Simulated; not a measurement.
# Rh2BaB2, PBE0: a self-consistent calculation at fixed positions

Program: an electronic-structure code (development build), plane waves with its own PAW datasets. The cell matches entry 7209430 of the Crystallography Open Database, at 0.996 times its volume per atom.

## Input

Lengths are in Å, energies in eV and positions fractional. Keys for the starting density, mixing and convergence are left out.

```yaml
crystal:
  lattice:
    - [0.0, 3.909771, 0.0]
    - [3.909771, 0.0, 0.0]
    - [1.954885, 1.954885, -5.617487]
  atoms:
    - { symbol: Rh, position: [0.75, 0.25, 0.5] }
    - { symbol: Rh, position: [0.25, 0.75, 0.5] }
    - { symbol: Ba, position: [0.0, 0.0, 0.0] }
    - { symbol: B, position: [0.319, 0.319, 0.362] }
    - { symbol: B, position: [0.681, 0.681, 0.638] }
kpoints:
  mp_grid: { grid: [3, 3, 2], shift: [0, 0, 0] }
magnetization:
  spin_polarized: false
scf:
  occupations: { method: fermi_dirac, width: 0.0184 }
hamiltonian:
  pseudopotentials: { kind: paw }
  xc: pbe0
basis:
  ecutwfc: 420
```

## Result

The hybrid ran on the mesh above. Its free energy and density were then corrected to a 5×5×3 mesh, by adding the change that a PBE run showed between the two meshes.

- Free energy: -19076.7985 eV per cell, -3815.3597 eV per atom (its zero depends on the PAW datasets)
- Valence electrons: 50
- k-points at the start of the run: 8
- Spin: not polarised

Electrons near each atom are the smooth valence density's integral over a sphere (radii in Å: Rh 1.40, Ba 1.40, B 1.15). The spheres may overlap, only waves up to 11 Å⁻¹ are summed, and the values aren't ionic charges.

| Atom | Electrons |
|---|---|
| Rh 1 | 16.77 |
| Rh 2 | 16.77 |
| Ba 3 | 7.37 |
| B 4 | 2.98 |
| B 5 | 2.98 |

Long-wave Fourier components of the smooth valence density, as its integral over the cell times exp(-iG·r), in electrons:

| h k l | d, Å | Re | Im |
|---|---|---|---|
| 0 0 1 | 5.617 | -25.7 | 0.00 |
| 0 1 0 | 3.693 | 3.22 | 0.00 |
| 1 0 0 | 3.693 | 3.22 | 0.00 |
| 0 1 1 | 3.693 | 3.22 | 0.00 |
| 1 0 1 | 3.693 | 3.22 | 0.00 |
| 0 0 2 | 2.809 | 22.5 | 0.00 |
| 1 1 1 | 2.765 | -14.7 | 0.00 |
| 1 -1 0 | 2.765 | -14.7 | 0.00 |
| 0 1 2 | 2.704 | 4.84 | 0.00 |
| 0 1 -1 | 2.704 | 4.84 | 0.00 |
| 1 0 2 | 2.704 | 4.84 | 0.00 |
| 1 0 -1 | 2.704 | 4.84 | 0.00 |
| 1 1 0 | 2.481 | 18.8 | 0.00 |
| 1 1 2 | 2.481 | 18.8 | 0.00 |

This state isn't known to be the ground state.
